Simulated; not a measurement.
# O2NaRh, HSE06: a self-consistent calculation at fixed positions

Program: an electronic-structure code (development build), plane waves with its own PAW datasets. The cell is a known structure type with other elements put in, then strained and with its atoms displaced. It was generated, and needn't be a real material.

## Input

Lengths are in Å, energies in eV and positions fractional. Keys for the starting density, mixing and convergence are left out.

```yaml
crystal:
  lattice:
    - [-0.011696, 2.869749, -0.018147]
    - [2.807101, -1.446387, 0.012169]
    - [-0.57866, 1.47093, -5.324373]
  atoms:
    - { symbol: O, position: [0.244312, 0.741849, 0.202862] }
    - { symbol: O, position: [0.722665, 0.241983, 0.793491] }
    - { symbol: Na, position: [0.502807, 0.511029, 0.498903] }
    - { symbol: Rh, position: [0.000531, 0.010321, 0.001517], spin: 1.0 }
kpoints:
  mp_grid: { grid: [4, 4, 2], shift: [0, 0, 0] }
magnetization:
  spin_polarized: true
scf:
  occupations: { method: fermi_dirac }
hamiltonian:
  pseudopotentials: { kind: paw }
  xc: hse06
basis:
  ecutwfc: 420
```

## Result

The hybrid ran on the mesh above. Its free energy and density were then corrected to a 7×6×4 mesh, by adding the change that a PBE run showed between the two meshes.

- Free energy: -9025.1383 eV per cell, -2256.2846 eV per atom (its zero depends on the PAW datasets)
- Valence electrons: 38
- k-points at the start of the run: 20
- Spin: collinear, with every site's spin moment under 0.01 μB

Electrons near each atom are the smooth valence density's integral over a sphere (radii in Å: O 0.95, Na 1.40, Rh 1.40). The spheres may overlap, only waves up to 11 Å⁻¹ are summed, and the values aren't ionic charges.

| Atom | Electrons |
|---|---|
| O 1 | 5.75 |
| O 2 | 5.76 |
| Na 3 | 8.53 |
| Rh 4 | 16.77 |

Long-wave Fourier components of the smooth valence density, as the integral over the cell of the density times exp(-iG·r), in electrons:

| h k l | d, Å | Re | Im |
|---|---|---|---|
| 0 0 1 | 5.314 | 9.52 | -0.15 |
| 0 1 0 | 2.785 | 3.48 | -0.20 |
| 0 0 2 | 2.657 | 8.82 | -0.26 |
| 0 1 -1 | 2.584 | 7.76 | -1.30 |
| 1 -1 1 | 2.522 | 1.19 | 0.00 |
| 1 0 0 | 2.496 | 2.28 | 0.04 |
| 1 -1 0 | 2.453 | 7.18 | 0.45 |
| 1 0 1 | 2.453 | 7.39 | -1.05 |
| 0 1 1 | 2.364 | 21.4 | -0.57 |
| 1 -1 2 | 2.137 | 18.7 | 1.11 |
| 1 0 -1 | 2.105 | 18.8 | 0.47 |
| 0 1 -2 | 2.035 | -1.73 | 0.04 |
| 1 0 2 | 2.030 | -1.41 | -0.51 |
| 1 -1 -1 | 2.016 | -0.62 | 0.16 |

This state isn't known to be the ground state.
